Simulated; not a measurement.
# Nd2Pd2K2O6, PBE +U: a self-consistent calculation at fixed positions

Program: an electronic-structure code (development build), plane waves with its own PAW datasets. The cell is disordered. It was generated, and needn't be a real material.

## Input

Lengths are in Å, energies in eV and positions fractional. Keys for the starting density, mixing and convergence are left out.

```yaml
crystal:
  lattice:
    - [6.184723, 1.073721, -0.312961]
    - [-0.686547, 4.752719, 0.661924]
    - [0.279287, 0.860975, 7.006096]
  atoms:
    - { symbol: Nd, position: [0.980621, 0.534072, 0.980974], spin: 3.0 }
    - { symbol: Nd, position: [0.599182, 0.294824, 0.67294], spin: 3.0 }
    - { symbol: Pd, position: [0.091305, 0.11563, 0.748482], spin: 1.0 }
    - { symbol: Pd, position: [0.421479, 0.728994, 0.867753], spin: 1.0 }
    - { symbol: K, position: [0.382208, 0.192463, 0.262573] }
    - { symbol: K, position: [0.906038, 0.844686, 0.452144] }
    - { symbol: O, position: [0.680312, 0.115103, 0.033649] }
    - { symbol: O, position: [0.937806, 0.998671, 0.081251] }
    - { symbol: O, position: [0.059712, 0.330154, 0.442972] }
    - { symbol: O, position: [0.301046, 0.732897, 0.154335] }
    - { symbol: O, position: [0.608761, 0.793531, 0.1822] }
    - { symbol: O, position: [0.772097, 0.348999, 0.294776] }
kpoints:
  mp_grid: { grid: [3, 4, 3], shift: [0.5, 0.5, 0.5] }
magnetization:
  spin_polarized: true
scf:
  occupations: { method: fermi_dirac }
hamiltonian:
  pseudopotentials: { kind: paw }
  xc: pbe
  hubbard:
    projectors: all-electron-ortho-atomic
    sites: [{ species: Pd, l: d, u_eff: 0.76 }]
basis:
  ecutwfc: 420
```

## Result

- Free energy: -35077.9736 eV per cell, -2923.1645 eV per atom (its zero depends on the PAW datasets)
- Energy extrapolated to zero smearing: -35077.8213 eV per cell
- Valence electrons: 118
- k-points at the start of the run: 18
- Spin: collinear
- Total spin moment of the cell: about 8.6 μB

Electrons near each atom are the smooth valence density's integral over a sphere (radii in Å: Nd 1.40, Pd 1.40, K 1.40, O 0.95). The spheres may overlap, only waves up to 11 Å⁻¹ are summed, and the values aren't ionic charges. The spin moments are the program's own, from other spheres that don't overlap.

| Atom | Electrons | Spin moment, μB |
|---|---|---|
| Nd 1 | 11.48 | 3.11 |
| Nd 2 | 11.50 | 3.29 |
| Pd 3 | 17.25 | -0.03 |
| Pd 4 | 17.25 | -0.01 |
| K 5 | 7.98 | 0.01 |
| K 6 | 7.97 | 0.00 |
| O 7 | 5.44 | 0.03 |
| O 8 | 5.45 | 0.03 |
| O 9 | 5.42 | 0.28 |
| O 10 | 5.42 | 0.30 |
| O 11 | 5.32 | 0.42 |
| O 12 | 5.41 | 0.39 |

Long-wave Fourier components of the smooth valence density, as its integral over the cell times exp(-iG·r), in electrons:

| h k l | d, Å | Re | Im |
|---|---|---|---|
| 0 0 1 | 6.841 | 18.1 | 8.79 |
| 1 0 0 | 6.284 | 4.90 | -0.51 |
| 0 1 0 | 4.694 | 7.51 | -5.22 |
| 1 0 1 | 4.640 | 3.77 | -3.16 |
| 1 0 -1 | 4.616 | -16.1 | -5.02 |
| 0 1 1 | 4.418 | 3.37 | 20.9 |
| 1 1 0 | 3.796 | 11.2 | -13.3 |
| 1 -1 0 | 3.726 | -1.90 | 9.25 |
| 1 1 1 | 3.651 | 18.5 | 8.04 |
| 1 -1 -1 | 3.578 | -11.1 | 6.43 |
| 0 1 -1 | 3.486 | -3.96 | 13.9 |
| 0 0 2 | 3.421 | -10.8 | 4.12 |
| 0 1 2 | 3.165 | -17.3 | 5.34 |
| 2 0 0 | 3.142 | 19.6 | 0.40 |

This state isn't known to be the ground state. An open f shell has many self-consistent states, and a run often ends in a higher one.
